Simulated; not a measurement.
# Nb2Rb2Br6, a composed functional: a self-consistent calculation at fixed positions

Program: an electronic-structure code (development build), plane waves with its own PAW datasets. The cell is a known structure type with other elements put in, at an estimated volume. It was generated, and needn't be a real material.

## Input

Lengths are in Å, energies in eV and positions fractional. Keys for the starting density, mixing and convergence are left out.

```yaml
crystal:
  lattice:
    - [7.464375, 0.0, 0.0]
    - [-3.732188, 6.464343, 0.0]
    - [0.0, 0.0, 6.327791]
  atoms:
    - { symbol: Nb, position: [0.0, 0.0, 0.0] }
    - { symbol: Nb, position: [0.0, 0.0, 0.5] }
    - { symbol: Rb, position: [0.3333, 0.6667, 0.75] }
    - { symbol: Rb, position: [0.6666, 0.3333, 0.25] }
    - { symbol: Br, position: [0.1666, 0.3332, 0.25] }
    - { symbol: Br, position: [0.8334, 0.1666, 0.75] }
    - { symbol: Br, position: [0.6668, 0.8334, 0.25] }
    - { symbol: Br, position: [0.8334, 0.6668, 0.75] }
    - { symbol: Br, position: [0.1666, 0.8334, 0.25] }
    - { symbol: Br, position: [0.3332, 0.1666, 0.75] }
kpoints:
  mp_grid: { grid: [3, 3, 3], shift: [0.0, 0.0, 0.0] }
magnetization:
  spin_polarized: false
scf:
  occupations: { method: fermi_dirac }
  lower_state_search: "off"
hamiltonian:
  pseudopotentials: { kind: paw }
  xc:
    exchange: { pbe: { weight: 1.0, kappa: 0.684, mu: 0.1223 } }
    correlation: pbe
basis:
  ecutwfc: 420
```

## Result

- Free energy: -31769.4797 eV per cell, -3176.9480 eV per atom (its zero depends on the PAW datasets)
- Energy extrapolated to zero smearing: -31769.2632 eV per cell
- Valence electrons: 86
- k-points at the start of the run: 8
- Spin: not polarised

Electrons near each atom are the smooth valence density's integral over a sphere (radii in Å: Nb 1.40, Rb 1.40, Br 1.40). The spheres may overlap, only waves up to 11 Å⁻¹ are summed, and the values aren't ionic charges.

| Atom | Electrons |
|---|---|
| Nb 1 | 11.32 |
| Nb 2 | 11.32 |
| Rb 3 | 7.43 |
| Rb 4 | 7.43 |
| Br 5 | 6.14 |
| Br 6 | 6.14 |
| Br 7 | 6.14 |
| Br 8 | 6.14 |
| Br 9 | 6.14 |
| Br 10 | 6.14 |

Long-wave Fourier components of the smooth valence density, as its integral over the cell times exp(-iG·r), in electrons:

| h k l | d, Å | Re | Im |
|---|---|---|---|
| 0 1 0 | 6.464 | 20.7 | 0.00 |
| 1 0 0 | 6.464 | 20.7 | 0.00 |
| 1 -1 0 | 6.464 | 20.7 | 0.00 |
| 0 1 1 | 4.522 | -2.27 | 0.00 |
| 0 1 -1 | 4.522 | 2.27 | 0.00 |
| 1 0 1 | 4.522 | 2.26 | 0.00 |
| 1 0 -1 | 4.522 | -2.26 | 0.00 |
| 1 -1 1 | 4.522 | -2.26 | 0.00 |
| 1 -1 -1 | 4.522 | 2.26 | 0.00 |
| 1 1 0 | 3.732 | 19.1 | 0.00 |
| 1 -2 0 | 3.732 | 19.1 | 0.00 |
| 2 -1 0 | 3.732 | 19.1 | 0.01 |
| 0 2 0 | 3.232 | 0.48 | 0.00 |
| 2 0 0 | 3.232 | 0.49 | 0.00 |

This state isn't known to be the ground state.
